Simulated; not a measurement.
# Ni2SrNb, PBE: a self-consistent calculation at fixed positions

Program: an electronic-structure code (development build), plane waves with its own PAW datasets. The cell is a known structure type with other elements put in, then strained and with its atoms displaced. It was generated, and needn't be a real material.

## Input

Lengths are in Å, energies in eV and positions fractional. Keys for the starting density, mixing and convergence are left out.

```yaml
crystal:
  lattice:
    - [-0.015116, 3.232183, 3.267057]
    - [3.271579, -0.008454, 3.260395]
    - [3.26636, 3.220301, -0.003235]
  atoms:
    - { symbol: Ni, position: [0.246626, 0.242092, 0.264609] }
    - { symbol: Ni, position: [0.7419, 0.756086, 0.755031] }
    - { symbol: Sr, position: [0.004415, 0.985267, 0.004771] }
    - { symbol: Nb, position: [0.509585, 0.488484, 0.509217] }
kpoints:
  mp_grid: { grid: [5, 5, 5], shift: [0.0, 0.0, 0.0] }
magnetization:
  spin_polarized: false
scf:
  occupations: { method: fermi_dirac, width: 0.0482 }
  lower_state_search: "off"
hamiltonian:
  pseudopotentials: { kind: paw }
  xc: pbe
basis:
  ecutwfc: 420
```

## Result

- Free energy: -19773.9443 eV per cell, -4943.4861 eV per atom (its zero depends on the PAW datasets)
- Energy extrapolated to zero smearing: -19773.9267 eV per cell
- Valence electrons: 59
- k-points at the start of the run: 63
- Spin: not polarised

Electrons near each atom are the smooth valence density's integral over a sphere (radii in Å: Ni 1.38, Sr 1.40, Nb 1.40). The spheres may overlap, only waves up to 11 Å⁻¹ are summed, and the values aren't ionic charges.

| Atom | Electrons |
|---|---|
| Ni 1 | 17.53 |
| Ni 2 | 17.53 |
| Sr 3 | 8.42 |
| Nb 4 | 11.19 |

Long-wave Fourier components of the smooth valence density, as its integral over the cell times exp(-iG·r), in electrons:

| h k l | d, Å | Re | Im |
|---|---|---|---|
| 1 0 0 | 3.774 | -2.86 | 0.33 |
| 0 1 0 | 3.764 | -1.11 | -0.06 |
| 0 0 1 | 3.756 | -3.31 | 0.36 |
| 1 1 1 | 3.751 | -2.38 | 0.58 |
| 0 1 1 | 3.276 | -15.8 | 2.03 |
| 1 1 0 | 3.265 | -15.8 | -0.77 |
| 1 0 1 | 3.230 | -15.9 | -0.44 |
| 1 0 -1 | 2.316 | 31.2 | 2.28 |
| 1 2 1 | 2.309 | 31.1 | 0.19 |
| 1 -1 0 | 2.308 | 31.1 | -0.29 |
| 2 1 1 | 2.298 | 31.0 | -0.10 |
| 0 1 -1 | 2.295 | 30.8 | 2.55 |
| 1 1 2 | 2.293 | 30.9 | -2.37 |
| 1 -1 -1 | 1.978 | -0.77 | 0.13 |

This state isn't known to be the ground state.
